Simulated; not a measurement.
# Ru2Bi6, r2SCAN with spin-orbit coupling: a self-consistent calculation at fixed positions

Program: an electronic-structure code (development build), plane waves with its own PAW datasets. The cell is a known structure type with other elements put in, at an estimated volume. It was generated, and needn't be a real material.

## Input

Lengths are in Å, energies in eV and positions fractional. Keys for the starting density, mixing and convergence are left out.

```yaml
crystal:
  lattice:
    - [0.0, 4.768774, 0.0]
    - [4.768774, 0.0, 0.0]
    - [2.384387, 2.384387, -9.838111]
  atoms:
    - { symbol: Ru, position: [0.11755, 0.11755, 0.7649], spin: 2, spin_axis: [0.22927, 0.22927, -0.94598] }
    - { symbol: Ru, position: [0.88245, 0.88245, 0.2351], spin: -2, spin_axis: [0.22927, 0.22927, -0.94598] }
    - { symbol: Bi, position: [0.5, 0.0, 0.0] }
    - { symbol: Bi, position: [0.0, 0.5, 0.0] }
    - { symbol: Bi, position: [0.75, 0.25, 0.5] }
    - { symbol: Bi, position: [0.25, 0.75, 0.5] }
    - { symbol: Bi, position: [0.62872, 0.62872, 0.74256] }
    - { symbol: Bi, position: [0.37128, 0.37128, 0.25744] }
kpoints:
  mp_grid: { grid: [4, 4, 2], shift: [0.5, 0.5, 0.5] }
magnetization:
  noncollinear: true
  spin_orbit: true
scf:
  occupations: { method: fermi_dirac, width: 0.0163 }
hamiltonian:
  pseudopotentials: { kind: paw_fr }
  xc: r2scan
basis:
  ecutwfc: 500
```

## Result

- Free energy: -86026.2047 eV per cell, -10753.2756 eV per atom (its zero depends on the PAW datasets)
- Energy extrapolated to zero smearing: -86026.2016 eV per cell
- Valence electrons: 122
- k-points at the start of the run: 16
- Spin: spinor wavefunctions
- Total spin moment of the cell: about (0.0, 0.0, 0.0) μB

Electrons near each atom are the smooth valence density's integral over a sphere (radii in Å: Ru 1.40, Bi 1.40). The spheres may overlap, only waves up to 11 Å⁻¹ are summed, and the values aren't ionic charges. The spin moments are the program's own, under a smooth weight round each atom that overlaps its neighbours', so an atom can show some of a neighbour's spin and they needn't add up to the total.

| Atom | Electrons | Spin moment (x, y, z), μB |
|---|---|---|
| Ru 1 | 14.63 | 0.36, 0.36, -1.47 |
| Ru 2 | 14.63 | -0.36, -0.36, 1.47 |
| Bi 3 | 12.81 | 0.00, 0.00, 0.00 |
| Bi 4 | 12.81 | 0.00, 0.00, 0.00 |
| Bi 5 | 12.81 | 0.00, 0.00, 0.00 |
| Bi 6 | 12.81 | 0.00, 0.00, 0.00 |
| Bi 7 | 12.81 | -0.01, -0.01, 0.02 |
| Bi 8 | 12.81 | 0.01, 0.01, -0.02 |

Long-wave Fourier components of the smooth valence density, as its integral over the cell times exp(-iG·r), in electrons:

| h k l | d, Å | Re | Im |
|---|---|---|---|
| 0 0 1 | 9.838 | 1.55 | 0.00 |
| 0 0 2 | 4.919 | -2.71 | 0.00 |
| 0 1 0 | 4.635 | 3.56 | 0.00 |
| 0 1 1 | 4.635 | 3.57 | 0.00 |
| 1 0 0 | 4.635 | 3.56 | 0.00 |
| 1 0 1 | 4.635 | 3.57 | 0.00 |
| 0 1 2 | 3.857 | 0.99 | 0.00 |
| 0 1 -1 | 3.857 | 0.98 | 0.00 |
| 1 0 2 | 3.857 | 0.99 | 0.00 |
| 1 0 -1 | 3.857 | 0.98 | 0.00 |
| 1 1 1 | 3.372 | 3.47 | 0.00 |
| 1 -1 0 | 3.372 | 3.51 | 0.00 |
| 0 0 3 | 3.279 | -3.41 | 0.00 |
| 1 1 0 | 3.190 | 1.12 | 0.00 |

This state isn't known to be the ground state.
